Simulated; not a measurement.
# Ca2C2O5, a composed functional: a self-consistent calculation at fixed positions

Program: an electronic-structure code (development build), plane waves with its own PAW datasets. The cell is a crystal's, with a point defect. It was generated, and needn't be a real material.

## Input

Lengths are in Å, energies in eV and positions fractional. Keys for the starting density, mixing and convergence are left out.

```yaml
crystal:
  lattice:
    - [2.652978, 4.234223, -0.117678]
    - [-2.657025, 4.23656, -0.071292]
    - [-0.05235, -2.9499, 5.819015]
  atoms:
    - { symbol: Ca, position: [0.997514, 0.986937, 0.983757] }
    - { symbol: Ca, position: [0.504356, 0.504061, 0.50892] }
    - { symbol: C, position: [0.245864, 0.243141, 0.742138] }
    - { symbol: C, position: [0.758379, 0.757635, 0.253791] }
    - { symbol: O, position: [0.513931, 0.981144, 0.75091] }
    - { symbol: O, position: [0.257262, 0.498167, 0.741586] }
    - { symbol: O, position: [0.994023, 0.246041, 0.741845] }
    - { symbol: O, position: [0.50266, 0.017206, 0.24585] }
    - { symbol: O, position: [0.772433, 0.477943, 0.248801] }
kpoints:
  mp_grid: { grid: [4, 4, 3], shift: [0.0, 0.5, 0.5] }
magnetization:
  spin_polarized: false
scf:
  occupations: { method: fermi_dirac, width: 0.0567 }
  lower_state_search: "off"
hamiltonian:
  pseudopotentials: { kind: paw }
  xc: { exchange: { rpw86: 0.17, pbe: 0.83 }, correlation: vwn5 }
basis:
  ecutwfc: 420
```

## Result

- Free energy: -7083.7783 eV per cell, -787.0865 eV per atom (its zero depends on the PAW datasets)
- Energy extrapolated to zero smearing: -7083.7783 eV per cell
- Valence electrons: 58
- k-points at the start of the run: 24
- Spin: not polarised

Electrons near each atom are the smooth valence density's integral over a sphere (radii in Å: Ca 1.40, C 1.06, O 0.95). The spheres may overlap, only waves up to 11 Å⁻¹ are summed, and the values aren't ionic charges.

| Atom | Electrons |
|---|---|
| Ca 1 | 8.43 |
| Ca 2 | 8.46 |
| C 3 | 5.62 |
| C 4 | 4.54 |
| O 5 | 5.86 |
| O 6 | 5.97 |
| O 7 | 6.04 |
| O 8 | 5.85 |
| O 9 | 5.84 |

Long-wave Fourier components of the smooth valence density, as its integral over the cell times exp(-iG·r), in electrons:

| h k l | d, Å | Re | Im |
|---|---|---|---|
| 0 0 1 | 5.751 | -0.65 | 6.66 |
| 0 1 0 | 4.346 | 0.41 | -5.02 |
| 1 0 0 | 4.309 | -4.44 | 1.23 |
| 1 1 -1 | 4.153 | 3.78 | -0.75 |
| 1 0 -1 | 4.051 | -1.84 | -3.94 |
| 0 1 -1 | 4.004 | 5.39 | 0.34 |
| 1 1 0 | 3.735 | -1.45 | -3.94 |
| 0 1 1 | 3.102 | 19.0 | 0.87 |
| 1 1 -2 | 3.090 | 24.4 | 3.36 |
| 1 0 1 | 3.054 | 23.7 | 3.96 |
| 0 0 2 | 2.876 | -15.3 | -0.74 |
| 1 0 -2 | 2.790 | 4.12 | -1.91 |
| 0 1 -2 | 2.749 | 0.42 | 3.20 |
| 1 -1 0 | 2.655 | 4.47 | 4.18 |

This state isn't known to be the ground state.
